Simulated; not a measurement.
# Ru2AlNbMgK2H4, r2SCAN: a self-consistent calculation at fixed positions

Program: an electronic-structure code (development build), plane waves with its own PAW datasets. The cell is a stack of two films. It was generated, and needn't be a real material.

## Input

Lengths are in Å, energies in eV and positions fractional. Keys for the starting density, mixing and convergence are left out.

```yaml
crystal:
  lattice:
    - [4.320276, -0.016504, 0.014444]
    - [-0.016504, 4.358679, 0.001335]
    - [0.033299, 0.003077, 9.941311]
  atoms:
    - { symbol: Ru, position: [0.393778, 0.062944, 0.083025] }
    - { symbol: Ru, position: [0.888087, 0.53271, 0.082601] }
    - { symbol: Al, position: [0.908508, 0.038485, 0.250023] }
    - { symbol: Nb, position: [0.387948, 0.54096, 0.256296] }
    - { symbol: Mg, position: [0.887458, 0.833443, 0.901112] }
    - { symbol: K, position: [0.856867, 0.809047, 0.439766] }
    - { symbol: K, position: [0.381977, 0.277414, 0.705298] }
    - { symbol: H, position: [0.870778, 0.805456, 0.697126] }
    - { symbol: H, position: [0.376799, 0.330127, 0.441057] }
    - { symbol: H, position: [0.371501, 0.804826, 0.893403] }
    - { symbol: H, position: [0.855256, 0.319867, 0.90447] }
kpoints:
  mp_grid: { grid: [4, 4, 2], shift: [0.5, 0.5, 0.0] }
magnetization:
  spin_polarized: false
scf:
  occupations: { method: fermi_dirac }
  lower_state_search: "off"
hamiltonian:
  pseudopotentials: { kind: paw }
  xc: r2scan
basis:
  ecutwfc: 500
```

## Result

- Free energy: -21956.1113 eV per cell, -1996.0101 eV per atom (its zero depends on the PAW datasets)
- Energy extrapolated to zero smearing: -21956.0248 eV per cell
- Valence electrons: 80
- k-points at the start of the run: 16
- Spin: not polarised

Electrons near each atom are the smooth valence density's integral over a sphere (radii in Å: Ru 1.40, Al 1.40, Nb 1.40, Mg 1.40, K 1.40, H 0.66). The spheres may overlap, only waves up to 11 Å⁻¹ are summed, and the values aren't ionic charges.

| Atom | Electrons |
|---|---|
| Ru 1 | 14.94 |
| Ru 2 | 15.14 |
| Al 3 | 2.36 |
| Nb 4 | 11.22 |
| Mg 5 | 9.27 |
| K 6 | 8.08 |
| K 7 | 7.83 |
| H 8 | 0.63 |
| H 9 | 0.62 |
| H 10 | 0.61 |
| H 11 | 0.62 |

Long-wave Fourier components of the smooth valence density, as its integral over the cell times exp(-iG·r), in electrons:

| h k l | d, Å | Re | Im |
|---|---|---|---|
| 0 0 1 | 9.941 | 24.1 | -17.7 |
| 0 0 2 | 4.971 | 3.97 | -11.2 |
| 0 1 0 | 4.359 | -3.24 | 6.63 |
| 1 0 0 | 4.320 | -0.77 | 1.19 |
| 0 1 1 | 3.993 | 5.03 | 9.02 |
| 0 1 -1 | 3.991 | -2.22 | -7.94 |
| 1 0 1 | 3.972 | 0.12 | 6.05 |
| 1 0 -1 | 3.953 | 5.90 | -2.40 |
| 0 0 3 | 3.314 | 0.44 | -14.0 |
| 0 1 2 | 3.278 | -4.26 | 11.2 |
| 0 1 -2 | 3.276 | 21.9 | 1.68 |
| 1 0 2 | 3.272 | 3.75 | 20.1 |
| 1 0 -2 | 3.250 | 19.6 | 2.79 |
| 1 -1 0 | 3.080 | 9.32 | -17.6 |

This state isn't known to be the ground state.
